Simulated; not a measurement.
# Fe4Yb2, PBE +U: a self-consistent calculation at fixed positions

Program: an electronic-structure code (development build), plane waves with its own PAW datasets. The cell is a known structure type with other elements put in, at an estimated volume. It was generated, and needn't be a real material.

## Input

Lengths are in Å, energies in eV and positions fractional. Keys for the starting density, mixing and convergence are left out.

```yaml
crystal:
  lattice:
    - [3.90776768, 0.0, 0.0]
    - [-3.90776768, 6.76845547, 0.0]
    - [0.0, 0.0, 3.69528814]
  atoms:
    - { symbol: Fe, position: [0.3333, 0.33335, 0.5], spin: 4.0 }
    - { symbol: Fe, position: [0.3333, 0.83335, 0.5], spin: -4.0 }
    - { symbol: Fe, position: [0.6666, 0.16665, 0.5], spin: 4.0 }
    - { symbol: Fe, position: [0.6666, 0.66665, 0.5], spin: -4.0 }
    - { symbol: Yb, position: [0.0, 0.0, 0.0], spin: 1.0 }
    - { symbol: Yb, position: [0.0, 0.5, 0.0], spin: -1.0 }
kpoints:
  mp_grid: { grid: [5, 3, 5], shift: [0.5, 0.5, 0.5] }
magnetization:
  spin_polarized: true
scf:
  occupations: { method: fermi_dirac }
hamiltonian:
  pseudopotentials: { kind: paw }
  xc: pbe
  hubbard:
    projectors: all-electron-ortho-atomic
    sites:
      - { species: Fe, l: d, u_eff: 6.79 }
      - { species: Yb, l: f, u_eff: 5.1 }
basis:
  ecutwfc: 420
```

## Result

- Free energy: -45494.6498 eV per cell, -7582.4416 eV per atom (its zero depends on the PAW datasets)
- Energy extrapolated to zero smearing: -45494.6109 eV per cell
- Valence electrons: 112
- k-points at the start of the run: 38 (the crystal's symmetry wasn't imposed)
- Spin: collinear
- Total spin moment of the cell: about 0.0 μB

Electrons near each atom are the smooth valence density's integral over a sphere (radii in Å: Fe 1.40, Yb 1.40). The spheres may overlap, only waves up to 11 Å⁻¹ are summed, and the values aren't ionic charges. The spin moments are the program's own, from other spheres that don't overlap.

| Atom | Electrons | Spin moment, μB |
|---|---|---|
| Fe 1 | 15.94 | 2.62 |
| Fe 2 | 15.94 | -2.62 |
| Fe 3 | 15.94 | 2.62 |
| Fe 4 | 15.94 | -2.62 |
| Yb 5 | 22.33 | 0.00 |
| Yb 6 | 22.33 | 0.00 |

Long-wave Fourier components of the smooth valence density, as its integral over the cell times exp(-iG·r), in electrons:

| h k l | d, Å | Re | Im |
|---|---|---|---|
| 0 0 1 | 3.695 | -14.0 | 0.00 |
| 0 2 0 | 3.384 | 10.9 | 0.00 |
| 1 0 0 | 3.384 | 10.9 | -0.01 |
| 1 -2 0 | 3.384 | 10.9 | -0.01 |
| 0 2 1 | 2.496 | 49.6 | 0.00 |
| 0 2 -1 | 2.496 | 49.6 | 0.00 |
| 1 0 1 | 2.496 | 49.6 | -0.03 |
| 1 0 -1 | 2.496 | 49.6 | 0.04 |
| 1 -2 1 | 2.496 | 49.6 | 0.04 |
| 1 -2 -1 | 2.496 | 49.6 | -0.03 |
| 1 2 0 | 1.954 | 56.2 | 0.01 |
| 1 -4 0 | 1.954 | 56.2 | 0.01 |
| 2 -2 0 | 1.954 | 56.2 | 0.02 |
| 0 0 2 | 1.848 | 53.1 | 0.00 |

A later search on this cell and these settings reached a lower state, so the state above isn't the ground state.
